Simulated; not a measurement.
# Sr2O6NH3, RPBE: a self-consistent calculation at fixed positions

Program: an electronic-structure code (development build), plane waves with its own PAW datasets. The cell comes from a database entry, at a slightly scaled volume.

## Input

Lengths are in Å, energies in eV and positions fractional. Keys for the starting density, mixing and convergence are left out.

```yaml
crystal:
  lattice:
    - [3.311616, 5.735886, 0.0]
    - [-3.311616, 5.735886, 0.0]
    - [0.0, 0.0, 3.569026]
  atoms:
    - { symbol: Sr, position: [0.6667, 0.6666, 0.0] }
    - { symbol: Sr, position: [0.3333, 0.3334, 0.0] }
    - { symbol: O, position: [0.0, 0.19, 0.0] }
    - { symbol: O, position: [0.19, 0.81, 0.0] }
    - { symbol: O, position: [0.81, 0.0, 0.0] }
    - { symbol: "N", position: [0.0, 0.0, 0.0] }
    - { symbol: O, position: [0.4532, 0.0, 0.5] }
    - { symbol: O, position: [0.0, 0.5468, 0.5] }
    - { symbol: O, position: [0.5468, 0.4532, 0.5] }
    - { symbol: H, position: [0.306194, 0.000237, 0.5] }
    - { symbol: H, position: [0.000237, 0.693569, 0.5] }
    - { symbol: H, position: [0.693569, 0.306194, 0.5] }
kpoints:
  mp_grid: { grid: [3, 3, 5], shift: [0.0, 0.0, 0.5] }
magnetization:
  spin_polarized: false
scf:
  occupations: { method: gaussian, width: 0.0892 }
  lower_state_search: "off"
hamiltonian:
  pseudopotentials: { kind: paw }
  xc: rpbe
basis:
  ecutwfc: 420
```

## Result

- Free energy: -10954.5313 eV per cell, -912.8776 eV per atom (its zero depends on the PAW datasets)
- Energy extrapolated to zero smearing: -10954.5313 eV per cell
- Valence electrons: 64
- k-points at the start of the run: 15
- Spin: not polarised

Electrons near each atom are the smooth valence density's integral over a sphere (radii in Å: Sr 1.40, O 0.95, N 1.02, H 0.66). The spheres may overlap, only waves up to 11 Å⁻¹ are summed, and the values aren't ionic charges.

| Atom | Electrons |
|---|---|
| Sr 1 | 8.05 |
| Sr 2 | 8.05 |
| O 3 | 5.99 |
| O 4 | 5.99 |
| O 5 | 5.99 |
| N 6 | 6.70 |
| O 7 | 5.84 |
| O 8 | 5.84 |
| O 9 | 5.84 |
| H 10 | 1.06 |
| H 11 | 1.06 |
| H 12 | 1.06 |

Long-wave Fourier components of the smooth valence density, as its integral over the cell times exp(-iG·r), in electrons:

| h k l | d, Å | Re | Im |
|---|---|---|---|
| 0 1 0 | 5.736 | 1.06 | 0.00 |
| 1 0 0 | 5.736 | 1.07 | 0.00 |
| 1 1 0 | 5.736 | 1.07 | 0.00 |
| 0 0 1 | 3.569 | 12.2 | 0.00 |
| 1 -1 0 | 3.312 | 7.45 | -1.52 |
| 2 1 0 | 3.312 | 7.45 | 1.52 |
| 1 2 0 | 3.312 | 7.45 | -1.52 |
| 0 1 1 | 3.030 | 10.1 | 0.00 |
| 0 1 -1 | 3.030 | 10.1 | 0.00 |
| 1 0 1 | 3.030 | 10.1 | 0.00 |
| 1 0 -1 | 3.030 | 10.1 | 0.00 |
| 1 1 1 | 3.030 | 10.1 | 0.00 |
| 1 1 -1 | 3.030 | 10.1 | 0.00 |
| 0 2 0 | 2.868 | 7.89 | 0.00 |

This state isn't known to be the ground state.
